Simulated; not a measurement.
# Be2Se2, r2SCAN: a self-consistent calculation at fixed positions

Program: an electronic-structure code (development build), plane waves with its own PAW datasets. The cell is strained, with displaced atoms. It was generated, and needn't be a real material.

## Input

Lengths are in Å, energies in eV and positions fractional. Keys for the starting density, mixing and convergence are left out.

```yaml
crystal:
  lattice:
    - [-2.612379, -0.055076, 2.580973]
    - [2.559504, -0.013796, 2.528098]
    - [0.04128, 5.039395, -0.068873]
  atoms:
    - { symbol: Be, position: [0.984931, 0.068761, 0.029745] }
    - { symbol: Be, position: [0.461304, 0.474696, 0.467882] }
    - { symbol: Se, position: [0.89676, 0.510079, 0.219972] }
    - { symbol: Se, position: [0.541344, 0.023901, 0.761651] }
kpoints:
  mp_grid: { grid: [5, 5, 4], shift: [0.5, 0.5, 0.5] }
magnetization:
  spin_polarized: false
scf:
  occupations: { method: fermi_dirac, width: 0.0269 }
  lower_state_search: "off"
hamiltonian:
  pseudopotentials: { kind: paw }
  xc: r2scan
basis:
  ecutwfc: 500
```

## Result

- Free energy: -11145.1651 eV per cell, -2786.2913 eV per atom (its zero depends on the PAW datasets)
- Energy extrapolated to zero smearing: -11145.1651 eV per cell
- Valence electrons: 36
- k-points at the start of the run: 50
- Spin: not polarised

Electrons near each atom are the smooth valence density's integral over a sphere (radii in Å: Be 1.31, Se 1.40). The spheres may overlap, only waves up to 11 Å⁻¹ are summed, and the values aren't ionic charges.

| Atom | Electrons |
|---|---|
| Be 1 | 2.61 |
| Be 2 | 2.04 |
| Se 3 | 15.50 |
| Se 4 | 15.27 |

Long-wave Fourier components of the smooth valence density, as the integral over the cell of the density times exp(-iG·r), in electrons:

| h k l | d, Å | Re | Im |
|---|---|---|---|
| 0 0 1 | 5.037 | 3.60 | -0.17 |
| 1 0 0 | 3.671 | -2.01 | 10.5 |
| 0 1 0 | 3.597 | -0.17 | -1.54 |
| 1 0 -1 | 3.011 | -1.80 | 20.8 |
| 0 1 -1 | 2.939 | -2.52 | -21.4 |
| 1 0 1 | 2.925 | 5.45 | -17.3 |
| 0 1 1 | 2.917 | 1.88 | 21.0 |
| 1 -1 0 | 2.585 | -16.7 | -5.13 |
| 1 1 0 | 2.553 | -16.4 | -1.51 |
| 0 0 2 | 2.519 | -17.9 | -2.16 |
| 1 -1 -1 | 2.315 | 4.71 | 1.41 |
| 1 1 -1 | 2.303 | 6.47 | 0.14 |
| 1 -1 1 | 2.285 | -8.55 | -3.04 |
| 1 1 1 | 2.253 | -10.2 | -1.62 |

This state isn't known to be the ground state.
